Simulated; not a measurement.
# Bi2Eu6, PBE +U: a self-consistent calculation at fixed positions

Program: an electronic-structure code (development build), plane waves with its own PAW datasets. The cell is a known structure type with other elements put in, at an estimated volume. It was generated, and needn't be a real material.

## Input

Lengths are in Å, energies in eV and positions fractional. Keys for the starting density, mixing and convergence are left out.

```yaml
crystal:
  lattice:
    - [5.97031176, 0.0, 0.0]
    - [-2.98515637, 5.17044576, 0.0]
    - [0.0, 0.0, 10.58064743]
  atoms:
    - { symbol: Bi, position: [0.3333, 0.6667, 0.25], spin: 0.0 }
    - { symbol: Bi, position: [0.6666, 0.3333, 0.75], spin: 0.0 }
    - { symbol: Eu, position: [0.0, 0.0, 0.25], spin: 7.0 }
    - { symbol: Eu, position: [0.0, 0.0, 0.75], spin: 7.0 }
    - { symbol: Eu, position: [0.3333, 0.6667, 0.583], spin: 7.0 }
    - { symbol: Eu, position: [0.6666, 0.3333, 0.083], spin: 7.0 }
    - { symbol: Eu, position: [0.3333, 0.6667, 0.917], spin: 7.0 }
    - { symbol: Eu, position: [0.6667, 0.3334, 0.417], spin: 7.0 }
kpoints:
  mp_grid: { grid: [4, 4, 2], shift: [0.0, 0.0, 0.0] }
magnetization:
  spin_polarized: true
scf:
  occupations: { method: fermi_dirac }
hamiltonian:
  pseudopotentials: { kind: paw }
  xc: pbe
  hubbard:
    projectors: all-electron-ortho-atomic
    sites: [{ species: Eu, l: f, u_eff: 3.78 }]
basis:
  ecutwfc: 420
```

## Result

- Free energy: -77394.1973 eV per cell, -9674.2747 eV per atom (its zero depends on the PAW datasets)
- Energy extrapolated to zero smearing: -77394.0396 eV per cell
- Valence electrons: 132
- k-points at the start of the run: 20
- Spin: collinear
- Total spin moment of the cell: about 46.6 μB

Electrons near each atom are the smooth valence density's integral over a sphere (radii in Å: Bi 1.40, Eu 1.40). The spheres may overlap, only waves up to 11 Å⁻¹ are summed, and the values aren't ionic charges. The spin moments are the program's own, from other spheres that don't overlap.

| Atom | Electrons | Spin moment, μB |
|---|---|---|
| Bi 1 | 12.88 | -0.09 |
| Bi 2 | 12.88 | -0.09 |
| Eu 3 | 14.83 | 7.18 |
| Eu 4 | 14.83 | 7.18 |
| Eu 5 | 14.84 | 7.27 |
| Eu 6 | 14.84 | 7.27 |
| Eu 7 | 14.84 | 7.27 |
| Eu 8 | 14.84 | 7.27 |

Long-wave Fourier components of the smooth valence density, as its integral over the cell times exp(-iG·r), in electrons:

| h k l | d, Å | Re | Im |
|---|---|---|---|
| 0 0 2 | 5.290 | -23.9 | 0.00 |
| 0 1 0 | 5.170 | -11.8 | 0.00 |
| 1 -1 0 | 5.170 | -11.9 | -0.01 |
| 1 0 0 | 5.170 | -11.9 | -0.01 |
| 0 1 1 | 4.645 | -2.80 | 0.00 |
| 0 1 -1 | 4.645 | 2.81 | -0.01 |
| 1 -1 1 | 4.645 | -2.81 | 0.00 |
| 1 -1 -1 | 4.645 | 2.81 | 0.00 |
| 1 0 1 | 4.645 | 2.80 | -0.01 |
| 1 0 -1 | 4.645 | -2.82 | 0.00 |
| 0 1 2 | 3.698 | -24.6 | 0.00 |
| 0 1 -2 | 3.698 | -24.6 | 0.01 |
| 1 -1 2 | 3.698 | -24.6 | 0.00 |
| 1 -1 -2 | 3.698 | -24.6 | 0.00 |

This state isn't known to be the ground state.
